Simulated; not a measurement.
# Be4Sr8O11Fe4, PBE: a self-consistent calculation at fixed positions

Program: an electronic-structure code (development build), plane waves with its own PAW datasets. The cell is a crystal's, with a point defect. It was generated, and needn't be a real material.

## Input

Lengths are in Å, energies in eV and positions fractional. Keys for the starting density, mixing and convergence are left out.

```yaml
crystal:
  lattice:
    - [7.589981, 0.107629, 0.010015]
    - [0.053814, 3.750857, -0.011204]
    - [0.018246, -0.040826, 13.086907]
  atoms:
    - { symbol: Be, position: [0.386384, 0.744732, 0.420714] }
    - { symbol: Be, position: [0.866309, 0.758564, 0.431093] }
    - { symbol: Be, position: [0.136135, 0.246354, 0.571365] }
    - { symbol: Be, position: [0.614508, 0.258361, 0.575466] }
    - { symbol: Sr, position: [0.116034, 0.253212, 0.35062] }
    - { symbol: Sr, position: [0.635121, 0.260764, 0.343562] }
    - { symbol: Sr, position: [0.379061, 0.768597, 0.656259] }
    - { symbol: Sr, position: [0.856759, 0.733282, 0.651605] }
    - { symbol: O, position: [0.379345, 0.260539, 0.225583] }
    - { symbol: O, position: [0.134383, 0.73576, 0.230282] }
    - { symbol: O, position: [0.620653, 0.730022, 0.228141] }
    - { symbol: O, position: [0.124647, 0.729365, 0.767219] }
    - { symbol: O, position: [0.639377, 0.768472, 0.769948] }
    - { symbol: O, position: [0.383492, 0.239387, 0.767845] }
    - { symbol: O, position: [0.874651, 0.247144, 0.762609] }
    - { symbol: Sr, position: [0.10857, 0.253723, 0.104295] }
    - { symbol: Sr, position: [0.640979, 0.233749, 0.095455] }
    - { symbol: Sr, position: [0.383328, 0.738313, 0.906445] }
    - { symbol: Sr, position: [0.884116, 0.745521, 0.910359] }
    - { symbol: Fe, position: [0.368227, 0.72527, 0.211528], spin: -4.0 }
    - { symbol: Fe, position: [0.875914, 0.756643, 0.218749], spin: -4.0 }
    - { symbol: Fe, position: [0.118887, 0.234548, 0.802454], spin: -4.0 }
    - { symbol: Fe, position: [0.604895, 0.237831, 0.794669], spin: -4.0 }
    - { symbol: O, position: [0.380978, 0.75059, 0.082253] }
    - { symbol: O, position: [0.863418, 0.766434, 0.071377] }
    - { symbol: O, position: [0.11331, 0.263105, 0.920899] }
    - { symbol: O, position: [0.612423, 0.253844, 0.929527] }
kpoints:
  mp_grid: { grid: [3, 5, 2], shift: [0.0, 0.0, 0.0] }
magnetization:
  spin_polarized: true
scf:
  occupations: { method: fermi_dirac }
  lower_state_search: "off"
hamiltonian:
  pseudopotentials: { kind: paw }
  xc: pbe
basis:
  ecutwfc: 420
```

## Result

- Free energy: -52890.5296 eV per cell, -1958.9085 eV per atom (its zero depends on the PAW datasets)
- Valence electrons: 218
- Spin: collinear

Electrons near each atom are the smooth valence density's integral over a sphere (radii in Å: Be 1.31, Sr 1.40, O 0.95, Fe 1.40). The spheres may overlap, only waves up to 11 Å⁻¹ are summed, and the values aren't ionic charges. The spin moments are the program's own, from other spheres that don't overlap.

| Atom | Electrons | Spin moment, μB |
|---|---|---|
| Be 1 | 1.44 | 0.02 |
| Be 2 | 1.50 | 0.07 |
| Be 3 | 1.41 | 0.02 |
| Be 4 | 1.48 | 0.04 |
| Sr 5 | 8.26 | 0.01 |
| Sr 6 | 8.32 | 0.01 |
| Sr 7 | 8.35 | 0.01 |
| Sr 8 | 8.35 | 0.00 |
| O 9 | 5.77 | -0.10 |
| O 10 | 5.79 | -0.10 |
| O 11 | 5.74 | -0.08 |
| O 12 | 5.72 | -0.08 |
| O 13 | 5.77 | -0.09 |
| O 14 | 5.82 | -0.12 |
| O 15 | 5.71 | -0.07 |
| Sr 16 | 8.23 | 0.00 |
| Sr 17 | 8.33 | 0.00 |
| Sr 18 | 8.25 | 0.00 |
| Sr 19 | 8.35 | 0.00 |
| Fe 20 | 17.68 | -1.75 |
| Fe 21 | 16.07 | -2.08 |
| Fe 22 | 17.60 | -2.09 |
| Fe 23 | 17.40 | -1.90 |
| O 24 | 5.77 | -0.11 |
| O 25 | 5.75 | -0.05 |
| O 26 | 5.94 | -0.18 |
| O 27 | 5.77 | -0.10 |

Long-wave Fourier components of the smooth valence density, as its integral over the cell times exp(-iG·r), in electrons:

| h k l | d, Å | Re | Im |
|---|---|---|---|
| 0 0 1 | 13.087 | 45.1 | 4.35 |
| 1 0 0 | 7.588 | -4.38 | -1.89 |
| 1 0 1 | 6.572 | -4.02 | 0.61 |
| 1 0 -1 | 6.556 | 2.80 | -2.28 |
| 0 0 2 | 6.543 | -72.2 | 3.75 |
| 1 0 2 | 4.962 | 5.25 | 8.08 |
| 1 0 -2 | 4.948 | 4.15 | 2.07 |
| 0 0 3 | 4.362 | -28.5 | -0.51 |
| 2 0 0 | 3.794 | 4.22 | -4.03 |
| 1 0 3 | 3.786 | 6.11 | 5.61 |
| 1 0 -3 | 3.777 | -2.92 | 8.75 |
| 0 1 0 | 3.750 | -0.89 | 4.99 |
| 2 0 1 | 3.647 | 25.4 | 3.02 |
| 2 0 -1 | 3.641 | -18.2 | -7.27 |

A later search on this cell and these settings reached a state 3.3 meV per atom lower, so the state above isn't the ground state.
